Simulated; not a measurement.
# Hg3Ge2S8K2, a composed functional: a self-consistent calculation at fixed positions

Program: an electronic-structure code (development build), plane waves with its own PAW datasets. The cell is a slab in vacuum. It was generated, and needn't be a real material.

## Input

Lengths are in Å, energies in eV and positions fractional. Keys for the starting density, mixing and convergence are left out.

```yaml
crystal:
  lattice:
    - [6.51452, 0.0, 0.0]
    - [0.576061, -9.13547, 0.0]
    - [0.0, 0.0, 21.8263325]
  atoms:
    - { symbol: Hg, position: [0.730629, 0.502602, 0.55770412] }
    - { symbol: Hg, position: [0.158049, 0.479444, 0.4076811] }
    - { symbol: Hg, position: [0.681075, 0.010938, 0.61056215] }
    - { symbol: Ge, position: [0.237843, 0.285622, 0.59111427] }
    - { symbol: Ge, position: [0.605648, 0.742263, 0.44622659] }
    - { symbol: S, position: [0.312411, 0.509318, 0.53871351] }
    - { symbol: S, position: [0.719193, 0.525915, 0.40875197] }
    - { symbol: S, position: [0.361823, 0.08598, 0.54181661] }
    - { symbol: S, position: [0.730268, 0.94931, 0.38943785] }
    - { symbol: S, position: [0.898048, 0.296395, 0.587161] }
    - { symbol: S, position: [0.67947, 0.762556, 0.53131021] }
    - { symbol: S, position: [0.162128, 0.237477, 0.39218901] }
    - { symbol: S, position: [0.239024, 0.73988, 0.41936705] }
    - { symbol: K, position: [0.712944, 0.260799, 0.44410073] }
    - { symbol: K, position: [0.201686, 0.752959, 0.58028603] }
kpoints:
  mp_grid: { grid: [3, 2, 1], shift: [0.0, 0.0, 0.0] }
magnetization:
  spin_polarized: false
scf:
  occupations: { method: fermi_dirac }
  lower_state_search: "off"
hamiltonian:
  pseudopotentials: { kind: paw }
  xc: { exchange: { rpbe: 0.43, slater: 0.57 }, correlation: lyp }
efield:
  axis: 3
  dipole_correction: true
basis:
  ecutwfc: 420
```

## Result

- Free energy: -59242.0602 eV per cell, -3949.4707 eV per atom (its zero depends on the PAW datasets)
- Energy extrapolated to zero smearing: -59241.8537 eV per cell
- Valence electrons: 154
- k-points at the start of the run: 4
- Spin: not polarised

Electrons near each atom are the smooth valence density's integral over a sphere (radii in Å: Hg 1.40, Ge 1.40, S 1.32, K 1.40). The spheres may overlap, only waves up to 11 Å⁻¹ are summed, and the values aren't ionic charges.

| Atom | Electrons |
|---|---|
| Hg 1 | 18.72 |
| Hg 2 | 18.67 |
| Hg 3 | 18.49 |
| Ge 4 | 13.01 |
| Ge 5 | 13.48 |
| S 6 | 5.24 |
| S 7 | 5.26 |
| S 8 | 5.18 |
| S 9 | 4.97 |
| S 10 | 5.47 |
| S 11 | 5.67 |
| S 12 | 5.16 |
| S 13 | 5.10 |
| K 14 | 7.92 |
| K 15 | 7.93 |

Long-wave Fourier components of the smooth valence density, as its integral over the cell times exp(-iG·r), in electrons:

| h k l | d, Å | Re | Im |
|---|---|---|---|
| 0 0 1 | 21.826 | -133 | 6.47 |
| 0 0 2 | 10.913 | 77.6 | -11.1 |
| 0 1 0 | 9.136 | -24.6 | -2.88 |
| 0 1 1 | 8.427 | 31.3 | 13.6 |
| 0 1 -1 | 8.427 | 16.9 | -12.4 |
| 0 0 3 | 7.275 | -11.9 | 12.6 |
| 0 1 2 | 7.005 | -33.8 | -14.0 |
| 0 1 -2 | 7.005 | -9.80 | 23.7 |
| 1 0 0 | 6.502 | -10.3 | 14.0 |
| 1 0 1 | 6.231 | 1.39 | -18.6 |
| 1 0 -1 | 6.231 | 19.3 | -6.91 |
| 0 1 3 | 5.691 | 28.9 | 3.77 |
| 0 1 -3 | 5.691 | 2.72 | -24.6 |
| 1 0 2 | 5.585 | 2.55 | 18.3 |

This state isn't known to be the ground state.
